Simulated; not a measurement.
# NaO3Fe2, HSE06: a self-consistent calculation at fixed positions

Program: an electronic-structure code (development build), plane waves with its own PAW datasets. The cell is strained, with displaced atoms. It was generated, and needn't be a real material.

## Input

Lengths are in Å, energies in eV and positions fractional. Keys for the starting density, mixing and convergence are left out.

```yaml
crystal:
  lattice:
    - [3.09909, -0.080569, 0.037879]
    - [-1.61932, 2.668903, -0.00838]
    - [0.096693, 0.031125, 7.476783]
  atoms:
    - { symbol: Na, position: [0.992847, 0.991982, 0.503124] }
    - { symbol: O, position: [0.327912, 0.655979, 0.66422] }
    - { symbol: O, position: [0.68282, 0.341943, 0.334314] }
    - { symbol: O, position: [0.054014, 0.037673, 0.992733] }
    - { symbol: Fe, position: [0.296676, 0.651034, 0.171982], spin: 4.0 }
    - { symbol: Fe, position: [0.672291, 0.328629, 0.831741], spin: 4.0 }
kpoints:
  mp_grid: { grid: [7, 7, 3], shift: [0, 0, 0] }
magnetization:
  spin_polarized: true
scf:
  occupations: { method: fermi_dirac, width: 0.0273 }
hamiltonian:
  pseudopotentials: { kind: paw }
  xc: hse06
basis:
  ecutwfc: 420
```

## Result

- Free energy: -12147.0721 eV per cell, -2024.5120 eV per atom (its zero depends on the PAW datasets)
- Energy extrapolated to zero smearing: -12147.0720 eV per cell
- Valence electrons: 59
- k-points at the start of the run: 74
- Spin: collinear
- Total spin moment of the cell: about 9.0 μB

Electrons near each atom are the smooth valence density's integral over a sphere (radii in Å: Na 1.40, O 0.95, Fe 1.40). The spheres may overlap, only waves up to 11 Å⁻¹ are summed, and the values aren't ionic charges. The spin moments are the program's own, from other spheres that don't overlap.

| Atom | Electrons | Spin moment, μB |
|---|---|---|
| Na 1 | 9.06 | 0.00 |
| O 2 | 5.69 | 0.34 |
| O 3 | 5.71 | 0.30 |
| O 4 | 5.75 | 0.29 |
| Fe 5 | 15.32 | 3.66 |
| Fe 6 | 15.35 | 3.79 |

Long-wave Fourier components of the smooth valence density, as its integral over the cell times exp(-iG·r), in electrons:

| h k l | d, Å | Re | Im |
|---|---|---|---|
| 0 0 1 | 7.475 | 5.63 | 0.21 |
| 0 0 2 | 3.737 | -6.00 | 0.40 |
| 1 -1 0 | 2.730 | -6.07 | -0.70 |
| 0 1 0 | 2.626 | -5.23 | -1.37 |
| 1 0 0 | 2.607 | -1.29 | -1.69 |
| 1 -1 1 | 2.579 | 2.64 | 0.28 |
| 1 -1 -1 | 2.550 | -14.5 | -1.98 |
| 0 0 3 | 2.492 | -14.4 | 1.71 |
| 0 1 1 | 2.485 | 3.97 | -0.43 |
| 1 0 1 | 2.482 | -14.3 | -3.23 |
| 0 1 -1 | 2.470 | -14.4 | -3.02 |
| 1 0 -1 | 2.442 | 5.56 | -0.31 |
| 1 -1 2 | 2.223 | 34.5 | -0.32 |
| 1 -1 -2 | 2.186 | -1.21 | -0.78 |

This state isn't known to be the ground state. A hybrid can settle in a wrong state on a partly filled d or f shell, so these values are doubtful.
